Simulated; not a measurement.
# LaFeGe3, PBE: a self-consistent calculation at fixed positions

Program: an electronic-structure code (development build), plane waves with its own PAW datasets. The cell is disordered. It was generated, and needn't be a real material.

## Input

Lengths are in Å, energies in eV and positions fractional. Keys for the starting density, mixing and convergence are left out.

```yaml
crystal:
  lattice:
    - [4.622065, 0.090256, 0.588485]
    - [0.545113, 4.292822, -0.418517]
    - [-0.935651, 0.049248, 4.834195]
  atoms:
    - { symbol: La, position: [0.625932, 0.628688, 0.94313] }
    - { symbol: Fe, position: [0.711896, 0.169389, 0.372934] }
    - { symbol: Ge, position: [0.176558, 0.278593, 0.136964] }
    - { symbol: Ge, position: [0.078676, 0.6579, 0.553806] }
    - { symbol: Ge, position: [0.293088, 0.140838, 0.660639] }
kpoints:
  mp_grid: { grid: [4, 4, 4], shift: [0.0, 0.0, 0.5] }
magnetization:
  spin_polarized: false
scf:
  occupations: { method: fermi_dirac }
  lower_state_search: "off"
hamiltonian:
  pseudopotentials: { kind: paw }
  xc: pbe
basis:
  ecutwfc: 420
```

## Result

- Free energy: -23614.7409 eV per cell, -4722.9482 eV per atom (its zero depends on the PAW datasets)
- Energy extrapolated to zero smearing: -23614.6567 eV per cell
- Valence electrons: 69
- k-points at the start of the run: 32
- Spin: not polarised

Electrons near each atom are the smooth valence density's integral over a sphere (radii in Å: La 1.40, Fe 1.40, Ge 1.40). The spheres may overlap, only waves up to 11 Å⁻¹ are summed, and the values aren't ionic charges.

| Atom | Electrons |
|---|---|
| La 1 | 8.33 |
| Fe 2 | 15.49 |
| Ge 3 | 13.15 |
| Ge 4 | 13.11 |
| Ge 5 | 13.26 |

Long-wave Fourier components of the smooth valence density, as its integral over the cell times exp(-iG·r), in electrons:

| h k l | d, Å | Re | Im |
|---|---|---|---|
| 0 0 1 | 4.889 | -12.8 | -2.51 |
| 1 0 0 | 4.614 | 4.24 | -8.98 |
| 0 1 0 | 4.288 | 1.03 | -17.6 |
| 1 0 -1 | 3.444 | -15.7 | 0.81 |
| 0 1 -1 | 3.398 | 6.08 | 0.53 |
| 1 1 0 | 3.358 | -11.3 | 6.76 |
| 1 0 1 | 3.273 | 5.18 | -3.18 |
| 0 1 1 | 3.073 | -18.0 | -0.41 |
| 1 -1 0 | 2.961 | -2.32 | -3.62 |
| 1 1 -1 | 2.931 | -11.4 | -10.9 |
| 1 1 1 | 2.629 | -1.56 | -22.2 |
| 1 -1 1 | 2.576 | 32.3 | 14.0 |
| 1 -1 -1 | 2.492 | 5.26 | 4.73 |
| 0 0 2 | 2.444 | 3.30 | -9.76 |

This state isn't known to be the ground state.
